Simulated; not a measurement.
# NSC2Br2H3, r2SCAN: a self-consistent calculation at fixed positions

Program: an electronic-structure code (development build), plane waves with its own PAW datasets. The system is an isolated atom, molecule or cluster in a periodic box.

## Input

Lengths are in Å, energies in eV and positions fractional. Keys for the starting density, mixing and convergence are left out.

```yaml
crystal:
  lattice:
    - [15.917092, 0.0, 0.0]
    - [0.0, 12.951108, 0.0]
    - [0.0, 0.0, 12.653468]
  atoms:
    - { symbol: "N", position: [0.48664183, 0.461980114, 0.508518001] }
    - { symbol: S, position: [0.45093707, 0.56139589, 0.423901769] }
    - { symbol: C, position: [0.558587394, 0.457869827, 0.556419937] }
    - { symbol: C, position: [0.625406117, 0.537187902, 0.538890219] }
    - { symbol: Br, position: [0.316487145, 0.523013921, 0.429952514] }
    - { symbol: H, position: [0.566053947, 0.388967113, 0.601883445] }
    - { symbol: H, position: [0.597328381, 0.611032887, 0.541756474] }
    - { symbol: Br, position: [0.683512855, 0.518611225, 0.398116555] }
    - { symbol: H, position: [0.671749676, 0.533762235, 0.598580051] }
kpoints:
  mp_grid: { grid: [1, 1, 1], shift: [0.0, 0.0, 0.0] }
magnetization:
  spin_polarized: false
scf:
  occupations: { method: fermi_dirac }
  lower_state_search: "off"
hamiltonian:
  pseudopotentials: { kind: paw }
  xc: r2scan
basis:
  ecutwfc: 500
```

## Result

- Free energy: -7426.2183 eV per cell, -825.1354 eV per atom (its zero depends on the PAW datasets)
- Energy extrapolated to zero smearing: -7426.2183 eV per cell
- Valence electrons: 36
- k-points at the start of the run: 1
- Spin: not polarised

Electrons near each atom are the smooth valence density's integral over a sphere (radii in Å: N 1.02, S 1.32, C 1.06, Br 1.40, H 0.66). The spheres may overlap, only waves up to 11 Å⁻¹ are summed, and the values aren't ionic charges.

| Atom | Electrons |
|---|---|
| N 1 | 5.21 |
| S 2 | 5.46 |
| C 3 | 4.80 |
| C 4 | 4.49 |
| Br 5 | 6.09 |
| H 6 | 0.90 |
| H 7 | 0.92 |
| Br 8 | 6.10 |
| H 9 | 0.92 |

Long-wave Fourier components of the smooth valence density, as its integral over the cell times exp(-iG·r), in electrons:

| h k l | d, Å | Re | Im |
|---|---|---|---|
| 1 0 0 | 15.917 | -24.5 | 3.72 |
| 0 1 0 | 12.951 | -33.2 | 2.78 |
| 0 0 1 | 12.653 | -31.2 | -5.66 |
| 1 1 0 | 10.046 | 22.6 | -4.68 |
| 1 -1 0 | 10.046 | 22.3 | -2.26 |
| 1 0 1 | 9.905 | 20.0 | -0.77 |
| 1 0 -1 | 9.905 | 23.2 | -4.94 |
| 0 1 1 | 9.051 | 30.8 | 3.07 |
| 0 1 -1 | 9.051 | 26.7 | -7.56 |
| 2 0 0 | 7.958 | 3.79 | -4.42 |
| 1 1 1 | 7.868 | -20.1 | 1.34 |
| 1 1 -1 | 7.868 | -19.8 | 5.83 |
| 1 -1 1 | 7.868 | -16.8 | 0.09 |
| 1 -1 -1 | 7.868 | -22.7 | 3.40 |

This state isn't known to be the ground state.
